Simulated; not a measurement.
# SrW, PBE: a self-consistent calculation at fixed positions

Program: an electronic-structure code (development build), plane waves with its own PAW datasets. The system is an isolated atom, molecule or cluster in a periodic box.

## Input

Lengths are in Å, energies in eV and positions fractional. Keys for the starting density, mixing and convergence are left out.

```yaml
crystal:
  lattice:
    - [6.734293, 0.0, 0.0]
    - [0.0, 12.888737, 0.0]
    - [0.0, 0.0, 10.86116]
  atoms:
    - { symbol: Sr, position: [0.621687, 0.897671, 0.363657] }
    - { symbol: W, position: [0.638392, 0.15831, 0.491856] }
kpoints:
  mp_grid: { grid: [1, 1, 1], shift: [0.0, 0.0, 0.0] }
magnetization:
  spin_polarized: false
scf:
  occupations: { method: fermi_dirac }
  lower_state_search: "off"
hamiltonian:
  pseudopotentials: { kind: paw }
  xc: pbe
basis:
  ecutwfc: 420
```

## Result

- Free energy: -13918.0392 eV per cell, -6959.0196 eV per atom (its zero depends on the PAW datasets)
- Energy extrapolated to zero smearing: -13917.6904 eV per cell
- Valence electrons: 24
- k-points at the start of the run: 1
- Spin: not polarised

Electrons near each atom are the smooth valence density's integral over a sphere (radii in Å: Sr 1.40, W 1.40). The spheres may overlap, only waves up to 11 Å⁻¹ are summed, and the values aren't ionic charges.

| Atom | Electrons |
|---|---|
| Sr 1 | 7.89 |
| W 2 | 11.85 |

Long-wave Fourier components of the smooth valence density, as its integral over the cell times exp(-iG·r), in electrons:

| h k l | d, Å | Re | Im |
|---|---|---|---|
| 0 1 0 | 12.889 | 14.8 | -5.86 |
| 0 0 1 | 10.861 | -19.2 | -7.52 |
| 0 1 1 | 8.305 | -8.20 | 1.86 |
| 0 1 -1 | 8.305 | -14.8 | 12.8 |
| 1 0 0 | 6.734 | -13.5 | 14.6 |
| 0 2 0 | 6.444 | -2.55 | -3.53 |
| 1 1 0 | 5.969 | -4.14 | 12.1 |
| 1 -1 0 | 5.969 | -12.8 | 6.01 |
| 1 0 1 | 5.723 | 15.2 | -7.65 |
| 1 0 -1 | 5.723 | 6.53 | -16.5 |
| 0 2 1 | 5.542 | 7.82 | 4.52 |
| 0 2 -1 | 5.542 | -1.70 | 7.07 |
| 0 0 2 | 5.431 | 10.1 | 8.49 |
| 1 1 1 | 5.231 | 2.74 | -6.03 |

This state isn't known to be the ground state.
